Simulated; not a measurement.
# La2Si4Nb2O2, r2SCAN: a self-consistent calculation at fixed positions

Program: an electronic-structure code (development build), plane waves with its own PAW datasets. The cell is a known structure type with other elements put in, at an estimated volume. It was generated, and needn't be a real material.

## Input

Lengths are in Å, energies in eV and positions fractional. Keys for the starting density, mixing and convergence are left out.

```yaml
crystal:
  lattice:
    - [0.0, 3.682721, 0.0]
    - [5.55005, -1.84136, 0.0]
    - [0.026755, 0.0, -7.995561]
  atoms:
    - { symbol: La, position: [0.23032, 0.46064, 0.80207] }
    - { symbol: La, position: [0.76968, 0.53936, 0.19793] }
    - { symbol: Si, position: [0.95307, 0.90614, 0.80056] }
    - { symbol: Si, position: [0.04693, 0.09386, 0.19944] }
    - { symbol: Si, position: [0.64068, 0.28136, 0.53517] }
    - { symbol: Si, position: [0.35932, 0.71864, 0.46483] }
    - { symbol: Nb, position: [0.5, 0.0, 0.0] }
    - { symbol: Nb, position: [0.0, 0.0, 0.5] }
    - { symbol: O, position: [0.6629, 0.3258, 0.9418] }
    - { symbol: O, position: [0.3371, 0.6742, 0.0582] }
kpoints:
  mp_grid: { grid: [5, 3, 3], shift: [0.0, 0.0, 0.0] }
magnetization:
  spin_polarized: false
scf:
  occupations: { method: fermi_dirac, width: 0.0142 }
  lower_state_search: "off"
hamiltonian:
  pseudopotentials: { kind: paw }
  xc: r2scan
basis:
  ecutwfc: 500
```

## Result

- Free energy: -25352.8634 eV per cell, -2535.2863 eV per atom (its zero depends on the PAW datasets)
- Energy extrapolated to zero smearing: -25352.8624 eV per cell
- Valence electrons: 76
- k-points at the start of the run: 23
- Spin: not polarised

Electrons near each atom are the smooth valence density's integral over a sphere (radii in Å: La 1.40, Si 1.40, Nb 1.40, O 0.95). The spheres may overlap, only waves up to 11 Å⁻¹ are summed, and the values aren't ionic charges.

| Atom | Electrons |
|---|---|
| La 1 | 8.48 |
| La 2 | 8.48 |
| Si 3 | 3.67 |
| Si 4 | 3.67 |
| Si 5 | 3.50 |
| Si 6 | 3.50 |
| Nb 7 | 12.27 |
| Nb 8 | 11.84 |
| O 9 | 5.92 |
| O 10 | 5.92 |

Long-wave Fourier components of the smooth valence density, as its integral over the cell times exp(-iG·r), in electrons:

| h k l | d, Å | Re | Im |
|---|---|---|---|
| 0 0 1 | 7.996 | 12.2 | 0.00 |
| 0 1 0 | 5.550 | 4.34 | 0.00 |
| 0 1 1 | 4.566 | -1.73 | 0.00 |
| 0 1 -1 | 4.552 | -11.8 | 0.00 |
| 0 0 2 | 3.998 | 15.9 | 0.00 |
| 1 0 0 | 3.495 | -2.62 | 0.00 |
| 1 -1 0 | 3.495 | -2.61 | 0.00 |
| 0 1 2 | 3.249 | 21.0 | 0.00 |
| 0 1 -2 | 3.239 | 11.5 | 0.00 |
| 1 -1 -1 | 3.204 | -11.8 | 0.00 |
| 1 0 1 | 3.204 | -11.9 | 0.00 |
| 1 -1 1 | 3.201 | -20.8 | 0.00 |
| 1 0 -1 | 3.201 | -20.8 | 0.00 |
| 0 2 0 | 2.775 | 12.7 | 0.00 |

This state isn't known to be the ground state.
